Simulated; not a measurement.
# FeCo3N, PBE +U: a self-consistent calculation at fixed positions

Program: an electronic-structure code (development build), plane waves with its own PAW datasets. The cell is a known structure type with other elements put in, then strained and with its atoms displaced. It was generated, and needn't be a real material.

## Input

Lengths are in Å, energies in eV and positions fractional. Keys for the starting density, mixing and convergence are left out.

```yaml
crystal:
  lattice:
    - [3.626864, 0.011147, 0.003316]
    - [0.011147, 3.623633, -0.001633]
    - [0.003316, -0.001633, 3.581296]
  atoms:
    - { symbol: Fe, position: [0.970212, 0.000148, 0.028662], spin: 4, spin_axis: [0.00093, -0.00046, 1.0] }
    - { symbol: Co, position: [0.004997, 0.507148, 0.528982], spin: -3, spin_axis: [0.00093, -0.00046, 1.0] }
    - { symbol: Co, position: [0.501741, 0.009561, 0.478781], spin: 3, spin_axis: [0.00093, -0.00046, 1.0] }
    - { symbol: Co, position: [0.514496, 0.496778, 0.001127], spin: -3, spin_axis: [0.00093, -0.00046, 1.0] }
    - { symbol: "N", position: [0.514004, 0.499463, 0.522754] }
kpoints:
  mp_grid: { grid: [5, 5, 5], shift: [0.5, 0.5, 0.5] }
magnetization:
  noncollinear: true
  spin_orbit: false
scf:
  occupations: { method: fermi_dirac }
hamiltonian:
  pseudopotentials: { kind: paw }
  xc: pbe
  hubbard:
    sites:
      - { species: Co, l: d, u_eff: 1.2 }
      - { species: Fe, l: d, u_eff: 2.19 }
    projectors: all-electron-ortho-atomic
basis:
  ecutwfc: 420
```

## Result

- Free energy: -20238.3189 eV per cell, -4047.6638 eV per atom (its zero depends on the PAW datasets)
- Energy extrapolated to zero smearing: -20238.2637 eV per cell
- Valence electrons: 72
- k-points at the start of the run: 125
- Spin: spinor wavefunctions
- Total spin moment of the cell: about (0.0, 0.0, 7.5) μB

Electrons near each atom are the smooth valence density's integral over a sphere (radii in Å: Fe 1.40, Co 1.39, N 1.02). The spheres may overlap, only waves up to 11 Å⁻¹ are summed, and the values aren't ionic charges. The spin moments are the program's own, under a smooth weight round each atom that overlaps its neighbours', so an atom can show some of a neighbour's spin and they needn't add up to the total.

| Atom | Electrons | Spin moment (x, y, z), μB |
|---|---|---|
| Fe 1 | 15.81 | 0.00, 0.00, 3.07 |
| Co 2 | 17.90 | 0.00, 0.00, 1.44 |
| Co 3 | 17.91 | 0.00, 0.00, 1.45 |
| Co 4 | 18.06 | 0.00, 0.00, 1.39 |
| N 5 | 5.58 | 0.00, 0.00, 0.73 |

Eigenvalues of the Hubbard occupation matrices (spin and orbital together):

- Fe 1 3d: 0.26 0.28 0.32 0.37 0.43 0.98 0.98 0.99 0.99 0.99
- Co 2 3d: 0.56 0.56 0.64 0.66 0.77 0.81 0.96 0.96 0.97 0.98
- Co 3 3d: 0.56 0.58 0.63 0.66 0.77 0.78 0.96 0.96 0.97 0.98
- Co 4 3d: 0.58 0.58 0.63 0.66 0.75 0.80 0.96 0.96 0.96 0.98

Long-wave Fourier components of the smooth valence density, as the integral over the cell of the density times exp(-iG·r), in electrons:

| h k l | d, Å | Re | Im |
|---|---|---|---|
| 1 0 0 | 3.627 | -5.07 | 3.65 |
| 0 1 0 | 3.624 | -4.91 | -0.52 |
| 0 0 1 | 3.581 | -4.69 | -1.15 |
| 1 1 0 | 2.571 | 1.43 | 2.57 |
| 1 -1 0 | 2.556 | 1.32 | -0.35 |
| 1 0 1 | 2.551 | 1.72 | 4.39 |
| 0 1 -1 | 2.548 | 1.47 | 5.75 |
| 0 1 1 | 2.546 | 1.10 | -5.86 |
| 1 0 -1 | 2.546 | 0.91 | 1.44 |
| 1 1 1 | 2.089 | 35.9 | -2.11 |
| 1 1 -1 | 2.088 | 35.3 | 1.37 |
| 1 -1 1 | 2.082 | 35.8 | -0.42 |
| 1 -1 -1 | 2.078 | 35.2 | 3.06 |
| 2 0 0 | 1.813 | 34.8 | 0.13 |

This state isn't known to be the ground state.
